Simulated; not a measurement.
# Gd2S4, a composed functional: a self-consistent calculation at fixed positions

Program: an electronic-structure code (development build), plane waves with its own PAW datasets. The cell is strained, with displaced atoms. It was generated, and needn't be a real material.

## Input

Lengths are in Å, energies in eV and positions fractional. Keys for the starting density, mixing and convergence are left out.

```yaml
crystal:
  lattice:
    - [0.03692, 3.88404, 3.869092]
    - [3.955938, -0.046441, 3.952452]
    - [3.940337, 3.9518, -0.030839]
  atoms:
    - { symbol: Gd, position: [0.970238, 0.020097, 0.994784], spin: 7.0 }
    - { symbol: Gd, position: [0.258944, 0.236359, 0.239459], spin: 7.0 }
    - { symbol: S, position: [0.594149, 0.629292, 0.649123] }
    - { symbol: S, position: [0.134163, 0.61467, 0.634651] }
    - { symbol: S, position: [0.647021, 0.633348, 0.098703] }
    - { symbol: S, position: [0.636526, 0.153971, 0.595849] }
kpoints:
  mp_grid: { grid: [2, 2, 2], shift: [0, 0, 0] }
magnetization:
  spin_polarized: true
scf:
  occupations: { method: fermi_dirac }
hamiltonian:
  pseudopotentials: { kind: paw }
  xc:
    exchange: pbe
    correlation: pbe
    exx: { coeff: 0.31, omega: 0.26 }
basis:
  ecutwfc: 420
```

## Result

The hybrid ran on the mesh above. Its free energy and density were then corrected to a 4×4×4 mesh, by adding the change that a PBE run showed between the two meshes.

- Free energy: -22282.5551 eV per cell, -3713.7592 eV per atom (its zero depends on the PAW datasets)
- Valence electrons: 60
- k-points at the start of the run: 8
- Spin: collinear
- Total spin moment of the cell: about 15.4 μB

Electrons near each atom are the smooth valence density's integral over a sphere (radii in Å: Gd 1.40, S 1.32). The spheres may overlap, only waves up to 11 Å⁻¹ are summed, and the values aren't ionic charges. The spin moments are the program's own, from other spheres that don't overlap.

| Atom | Electrons | Spin moment, μB |
|---|---|---|
| Gd 1 | 15.59 | 7.39 |
| Gd 2 | 15.59 | 7.39 |
| S 3 | 5.19 | -0.05 |
| S 4 | 5.20 | -0.04 |
| S 5 | 5.21 | -0.06 |
| S 6 | 5.21 | -0.10 |

Long-wave Fourier components of the smooth valence density, as its integral over the cell times exp(-iG·r), in electrons:

| h k l | d, Å | Re | Im |
|---|---|---|---|
| 0 1 0 | 4.596 | 8.21 | -9.81 |
| 0 0 1 | 4.572 | 9.17 | -6.62 |
| 1 1 1 | 4.525 | 5.72 | 9.29 |
| 1 0 0 | 4.468 | 6.53 | -5.19 |
| 1 0 1 | 3.940 | 0.61 | 2.63 |
| 0 1 1 | 3.929 | -1.02 | -3.01 |
| 1 1 0 | 3.925 | 0.81 | 0.40 |
| 0 1 -1 | 2.822 | 19.5 | 0.55 |
| 1 2 1 | 2.796 | 19.2 | 1.90 |
| 1 1 2 | 2.790 | 19.0 | 2.86 |
| 1 -1 0 | 2.774 | 18.4 | 1.98 |
| 1 0 -1 | 2.758 | 18.6 | 1.14 |
| 2 1 1 | 2.741 | 18.3 | 2.11 |
| 1 2 0 | 2.394 | 10.1 | 9.15 |

This state isn't known to be the ground state.
